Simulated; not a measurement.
# Ba2FeWO6, r2SCAN: a self-consistent calculation at fixed positions

Program: an electronic-structure code (development build), plane waves with its own PAW datasets. The cell is a known structure type with other elements put in, then strained and with its atoms displaced. It was generated, and needn't be a real material.

## Input

Lengths are in Å, energies in eV and positions fractional. Keys for the starting density, mixing and convergence are left out.

```yaml
crystal:
  lattice:
    - [-0.019265, 5.68046, -0.011183]
    - [5.628771, -0.019265, -0.007914]
    - [2.810895, 2.839276, -4.402916]
  atoms:
    - { symbol: Ba, position: [0.764586, 0.252061, 0.501667] }
    - { symbol: Ba, position: [0.235453, 0.751998, 0.511567] }
    - { symbol: Fe, position: [0.995255, 0.008936, 0.982368] }
    - { symbol: W, position: [0.479297, 0.497836, 0.999904] }
    - { symbol: O, position: [0.25972, 0.263338, 0.994794] }
    - { symbol: O, position: [0.249878, 0.755553, 0.019783] }
    - { symbol: O, position: [0.740169, 0.716612, 0.006469] }
    - { symbol: O, position: [0.732883, 0.224091, 0.002116] }
    - { symbol: O, position: [0.286066, 0.310933, 0.410855] }
    - { symbol: O, position: [0.716415, 0.737865, 0.559207] }
kpoints:
  mp_grid: { grid: [4, 4, 4], shift: [0.5, 0.5, 0.5] }
magnetization:
  spin_polarized: false
scf:
  occupations: { method: fermi_dirac }
  lower_state_search: "off"
hamiltonian:
  pseudopotentials: { kind: paw }
  xc: r2scan
basis:
  ecutwfc: 500
```

## Result

- Free energy: -30231.6810 eV per cell, -3023.1681 eV per atom (its zero depends on the PAW datasets)
- Energy extrapolated to zero smearing: -30231.6615 eV per cell
- Valence electrons: 86
- k-points at the start of the run: 32
- Spin: not polarised

Electrons near each atom are the smooth valence density's integral over a sphere (radii in Å: Ba 1.40, Fe 1.40, W 1.40, O 0.95). The spheres may overlap, only waves up to 11 Å⁻¹ are summed, and the values aren't ionic charges.

| Atom | Electrons |
|---|---|
| Ba 1 | 7.38 |
| Ba 2 | 7.37 |
| Fe 3 | 15.56 |
| W 4 | 13.56 |
| O 5 | 5.80 |
| O 6 | 5.73 |
| O 7 | 5.74 |
| O 8 | 5.72 |
| O 9 | 5.82 |
| O 10 | 5.73 |

Long-wave Fourier components of the smooth valence density, as its integral over the cell times exp(-iG·r), in electrons:

| h k l | d, Å | Re | Im |
|---|---|---|---|
| 1 0 1 | 4.779 | -1.53 | 0.45 |
| 1 0 0 | 4.762 | 0.99 | -0.80 |
| 0 1 1 | 4.746 | 0.94 | 0.69 |
| 0 1 0 | 4.734 | 0.43 | -0.49 |
| 0 0 1 | 4.393 | 23.4 | 0.29 |
| 1 -1 0 | 4.012 | 21.7 | 3.02 |
| 1 1 1 | 3.985 | 21.8 | 2.17 |
| 1 -1 1 | 2.964 | 16.8 | 1.06 |
| 1 -1 -1 | 2.961 | 16.7 | -0.58 |
| 1 1 2 | 2.958 | 16.4 | 1.69 |
| 1 1 0 | 2.945 | 16.7 | 2.40 |
| 2 0 1 | 2.840 | 14.7 | 3.73 |
| 0 2 1 | 2.814 | 15.3 | -3.61 |
| 1 0 2 | 2.607 | 8.40 | 2.92 |

This state isn't known to be the ground state.
